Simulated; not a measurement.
# LiCO4Si, PBE: a self-consistent calculation at fixed positions

Program: an electronic-structure code (development build), plane waves with its own PAW datasets. The cell is a known structure type with other elements put in, at an estimated volume. It was generated, and needn't be a real material.

## Input

Lengths are in Å, energies in eV and positions fractional. Keys for the starting density, mixing and convergence are left out.

```yaml
crystal:
  lattice:
    - [0.0, 4.371287, 0.0]
    - [4.371287, 0.0, 0.0]
    - [2.185643, 2.185643, -3.383076]
  atoms:
    - { symbol: Li, position: [0.5, 0.5, 0.0] }
    - { symbol: C, position: [0.75, 0.25, 0.5] }
    - { symbol: O, position: [0.283, 0.3984, 0.743] }
    - { symbol: O, position: [0.6016, 0.026, 0.257] }
    - { symbol: O, position: [0.974, 0.8586, 0.743] }
    - { symbol: O, position: [0.1414, 0.717, 0.257] }
    - { symbol: Si, position: [0.0, 0.0, 0.0] }
kpoints:
  mp_grid: { grid: [5, 5, 5], shift: [0.0, 0.0, 0.0] }
magnetization:
  spin_polarized: false
scf:
  occupations: { method: cold, width: 0.0718 }
  lower_state_search: "off"
hamiltonian:
  pseudopotentials: { kind: paw }
  xc: pbe
basis:
  ecutwfc: 420
```

## Result

- Free energy: -3354.6273 eV per cell, -479.2325 eV per atom (its zero depends on the PAW datasets)
- Energy extrapolated to zero smearing: -3354.6272 eV per cell
- Valence electrons: 35
- k-points at the start of the run: 21
- Spin: not polarised

Electrons near each atom are the smooth valence density's integral over a sphere (radii in Å: Li 1.40, C 1.06, O 0.95, Si 1.40). The spheres may overlap, only waves up to 11 Å⁻¹ are summed, and the values aren't ionic charges.

| Atom | Electrons |
|---|---|
| Li 1 | 3.38 |
| C 2 | 2.95 |
| O 3 | 5.67 |
| O 4 | 5.67 |
| O 5 | 5.67 |
| O 6 | 5.67 |
| Si 7 | 7.60 |

Long-wave Fourier components of the smooth valence density, as its integral over the cell times exp(-iG·r), in electrons:

| h k l | d, Å | Re | Im |
|---|---|---|---|
| 0 1 0 | 3.672 | 2.44 | 2.45 |
| 0 1 1 | 3.672 | 2.44 | -2.45 |
| 1 0 0 | 3.672 | 2.44 | -2.45 |
| 1 0 1 | 3.672 | 2.44 | 2.45 |
| 0 0 1 | 3.383 | 0.18 | 0.00 |
| 1 -1 0 | 3.091 | -0.38 | 0.00 |
| 1 1 1 | 3.091 | -0.38 | 0.00 |
| 1 -1 -1 | 2.282 | 3.35 | -11.6 |
| 1 1 0 | 2.282 | 3.35 | 11.6 |
| 1 1 2 | 2.282 | 3.35 | -11.6 |
| 1 -1 1 | 2.282 | 3.35 | 11.6 |
| 0 2 1 | 2.186 | -5.95 | 0.00 |
| 2 0 1 | 2.186 | -5.95 | 0.00 |
| 0 1 2 | 2.004 | -3.40 | -3.72 |

This state isn't known to be the ground state.
